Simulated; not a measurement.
# Os4Te8, PBE: a self-consistent calculation at fixed positions

Program: an electronic-structure code (development build), plane waves with its own PAW datasets. The cell is strained, with displaced atoms. It was generated, and needn't be a real material.

## Input

Lengths are in Å, energies in eV and positions fractional. Keys for the starting density, mixing and convergence are left out.

```yaml
crystal:
  lattice:
    - [6.303878, 0.089235, 0.066797]
    - [0.089235, 6.31605, 0.173346]
    - [0.066797, 0.173346, 6.512904]
  atoms:
    - { symbol: Os, position: [0.972904, 0.006376, 0.998026] }
    - { symbol: Os, position: [0.476996, 0.993503, 0.497923] }
    - { symbol: Os, position: [0.504002, 0.507499, 0.963808] }
    - { symbol: Os, position: [0.972534, 0.498474, 0.507843] }
    - { symbol: Te, position: [0.40145, 0.381467, 0.384828] }
    - { symbol: Te, position: [0.131933, 0.628081, 0.865413] }
    - { symbol: Te, position: [0.862244, 0.096546, 0.624077] }
    - { symbol: Te, position: [0.630668, 0.877446, 0.097119] }
    - { symbol: Te, position: [0.631677, 0.599275, 0.607902] }
    - { symbol: Te, position: [0.886274, 0.419258, 0.127012] }
    - { symbol: Te, position: [0.12389, 0.887777, 0.387143] }
    - { symbol: Te, position: [0.405699, 0.147943, 0.883622] }
kpoints:
  mp_grid: { grid: [3, 3, 3], shift: [0.0, 0.0, 0.5] }
magnetization:
  spin_polarized: false
scf:
  occupations: { method: fermi_dirac }
  lower_state_search: "off"
hamiltonian:
  pseudopotentials: { kind: paw }
  xc: pbe
basis:
  ecutwfc: 420
```

## Result

- Free energy: -101373.6825 eV per cell, -8447.8069 eV per atom (its zero depends on the PAW datasets)
- Energy extrapolated to zero smearing: -101373.6773 eV per cell
- Valence electrons: 192
- k-points at the start of the run: 14
- Spin: not polarised

Electrons near each atom are the smooth valence density's integral over a sphere (radii in Å: Os 1.40, Te 1.40). The spheres may overlap, only waves up to 11 Å⁻¹ are summed, and the values aren't ionic charges.

| Atom | Electrons |
|---|---|
| Os 1 | 15.02 |
| Os 2 | 15.03 |
| Os 3 | 15.23 |
| Os 4 | 15.14 |
| Te 5 | 14.32 |
| Te 6 | 14.32 |
| Te 7 | 14.34 |
| Te 8 | 14.43 |
| Te 9 | 14.65 |
| Te 10 | 14.29 |
| Te 11 | 14.35 |
| Te 12 | 14.37 |

Long-wave Fourier components of the smooth valence density, as its integral over the cell times exp(-iG·r), in electrons:

| h k l | d, Å | Re | Im |
|---|---|---|---|
| 0 0 1 | 6.505 | -1.38 | 5.89 |
| 0 1 0 | 6.307 | -2.93 | 2.08 |
| 1 0 0 | 6.301 | -3.17 | 7.35 |
| 0 1 1 | 4.654 | 0.71 | -0.91 |
| 1 0 1 | 4.571 | -1.12 | -0.86 |
| 1 1 0 | 4.520 | 1.11 | 3.61 |
| 1 0 -1 | 4.482 | -0.04 | 5.14 |
| 0 1 -1 | 4.412 | -0.41 | 2.16 |
| 1 -1 0 | 4.398 | 1.77 | -6.58 |
| 1 1 1 | 3.807 | 0.01 | 11.6 |
| 1 -1 -1 | 3.684 | 12.6 | 7.30 |
| 1 1 -1 | 3.624 | 11.4 | 2.49 |
| 1 -1 1 | 3.604 | 7.42 | 8.92 |
| 0 0 2 | 3.252 | 46.6 | 4.51 |

This state isn't known to be the ground state.
